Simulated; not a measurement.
# Ca2Cr2O6, r2SCAN: a self-consistent calculation at fixed positions

Program: an electronic-structure code (development build), plane waves with its own PAW datasets. The cell is a known structure type with other elements put in, at an estimated volume. It was generated, and needn't be a real material.

## Input

Lengths are in Å, energies in eV and positions fractional. Keys for the starting density, mixing and convergence are left out.

```yaml
crystal:
  lattice:
    - [0.0, 5.42898829, 0.0]
    - [5.42898829, 0.0, 0.0]
    - [2.71449414, 2.71449414, -3.84227553]
  atoms:
    - { symbol: Ca, position: [0.75, 0.25, 0.5] }
    - { symbol: Ca, position: [0.25, 0.75, 0.5] }
    - { symbol: Cr, position: [0.0, 0.0, 0.0] }
    - { symbol: Cr, position: [0.5, 0.5, 0.0] }
    - { symbol: O, position: [0.25, 0.25, 0.5] }
    - { symbol: O, position: [0.75, 0.75, 0.5] }
    - { symbol: O, position: [0.7284, 0.2284, 0.0] }
    - { symbol: O, position: [0.2284, 0.2716, 0.0] }
    - { symbol: O, position: [0.2716, 0.7716, 0.0] }
    - { symbol: O, position: [0.7716, 0.7284, 0.0] }
kpoints:
  mp_grid: { grid: [4, 4, 5], shift: [0.5, 0.5, 0.0] }
magnetization:
  spin_polarized: false
scf:
  occupations: { method: fermi_dirac }
  lower_state_search: "off"
hamiltonian:
  pseudopotentials: { kind: paw }
  xc: r2scan
basis:
  ecutwfc: 500
```

## Result

- Free energy: -13829.2985 eV per cell, -1382.9298 eV per atom (its zero depends on the PAW datasets)
- Energy extrapolated to zero smearing: -13829.1886 eV per cell
- Valence electrons: 84
- k-points at the start of the run: 26
- Spin: not polarised

Electrons near each atom are the smooth valence density's integral over a sphere (radii in Å: Ca 1.40, Cr 1.40, O 0.95). The spheres may overlap, only waves up to 11 Å⁻¹ are summed, and the values aren't ionic charges.

| Atom | Electrons |
|---|---|
| Ca 1 | 8.33 |
| Ca 2 | 8.33 |
| Cr 3 | 14.53 |
| Cr 4 | 14.53 |
| O 5 | 5.72 |
| O 6 | 5.72 |
| O 7 | 5.72 |
| O 8 | 5.72 |
| O 9 | 5.72 |
| O 10 | 5.72 |

Long-wave Fourier components of the smooth valence density, as the integral over the cell of the density times exp(-iG·r), in electrons:

| h k l | d, Å | Re | Im |
|---|---|---|---|
| 0 0 1 | 3.842 | 18.0 | 0.00 |
| 1 1 1 | 3.839 | 17.5 | 0.00 |
| 1 -1 0 | 3.839 | 17.5 | 0.00 |
| 1 1 2 | 2.716 | 18.6 | 0.00 |
| 1 1 0 | 2.716 | 18.6 | 0.00 |
| 1 -1 1 | 2.716 | 18.6 | 0.00 |
| 1 -1 -1 | 2.716 | 18.6 | 0.00 |
| 0 2 1 | 2.715 | 19.6 | 0.00 |
| 2 0 1 | 2.715 | 19.6 | 0.00 |
| 1 2 1 | 2.315 | 3.87 | 0.00 |
| 1 2 2 | 2.315 | 3.87 | 0.00 |
| 1 -2 0 | 2.315 | -3.87 | 0.00 |
| 1 -2 -1 | 2.315 | -3.87 | 0.00 |
| 2 1 1 | 2.315 | -3.87 | 0.00 |

This state isn't known to be the ground state. Spin polarisation was switched off, and a magnetic state may lie much lower.
